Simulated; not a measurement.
# Si2Fe2Ho, r2SCAN: a self-consistent calculation at fixed positions

Program: an electronic-structure code (development build), plane waves with its own PAW datasets. The cell is a known structure type with other elements put in, at an estimated volume. It was generated, and needn't be a real material.

## Input

Lengths are in Å, energies in eV and positions fractional. Keys for the starting density, mixing and convergence are left out.

```yaml
crystal:
  lattice:
    - [0.0, 3.895512, 0.0]
    - [3.895512, 0.0, 0.0]
    - [1.947756, 1.947756, -5.204876]
  atoms:
    - { symbol: Si, position: [0.375, 0.375, 0.25] }
    - { symbol: Si, position: [0.625, 0.625, 0.75] }
    - { symbol: Fe, position: [0.75, 0.25, 0.5] }
    - { symbol: Fe, position: [0.25, 0.75, 0.5] }
    - { symbol: Ho, position: [0.0, 0.0, 0.0] }
kpoints:
  mp_grid: { grid: [5, 5, 4], shift: [0.0, 0.0, 0.5] }
magnetization:
  spin_polarized: false
scf:
  occupations: { method: fermi_dirac }
hamiltonian:
  pseudopotentials: { kind: paw }
  xc: r2scan
basis:
  ecutwfc: 500
```

## Result

- Free energy: -21579.5871 eV per cell, -4315.9174 eV per atom (its zero depends on the PAW datasets)
- Energy extrapolated to zero smearing: -21579.3207 eV per cell
- Valence electrons: 61
- k-points at the start of the run: 50 (the crystal's symmetry wasn't imposed)
- Spin: not polarised

Electrons near each atom are the smooth valence density's integral over a sphere (radii in Å: Si 1.40, Fe 1.40, Ho 1.40). The spheres may overlap, only waves up to 11 Å⁻¹ are summed, and the values aren't ionic charges.

| Atom | Electrons |
|---|---|
| Si 1 | 3.75 |
| Si 2 | 3.75 |
| Fe 3 | 16.01 |
| Fe 4 | 16.01 |
| Ho 5 | 18.90 |

Long-wave Fourier components of the smooth valence density, as its integral over the cell times exp(-iG·r), in electrons:

| h k l | d, Å | Re | Im |
|---|---|---|---|
| 0 0 1 | 5.205 | -10.8 | 0.00 |
| 0 1 0 | 3.648 | 12.8 | 0.00 |
| 0 1 1 | 3.648 | 12.8 | 0.00 |
| 1 0 0 | 3.648 | 12.8 | 0.00 |
| 1 0 1 | 3.648 | 12.8 | 0.00 |
| 1 1 1 | 2.755 | -7.41 | 0.00 |
| 1 -1 0 | 2.755 | -7.41 | 0.00 |
| 0 0 2 | 2.602 | 31.6 | 0.00 |
| 0 1 2 | 2.591 | 13.0 | 0.00 |
| 0 1 -1 | 2.591 | 13.0 | 0.00 |
| 1 0 2 | 2.591 | 13.0 | 0.00 |
| 1 0 -1 | 2.591 | 13.0 | 0.00 |
| 1 1 0 | 2.435 | 31.3 | 0.00 |
| 1 1 2 | 2.435 | 31.3 | 0.00 |

This state isn't known to be the ground state.
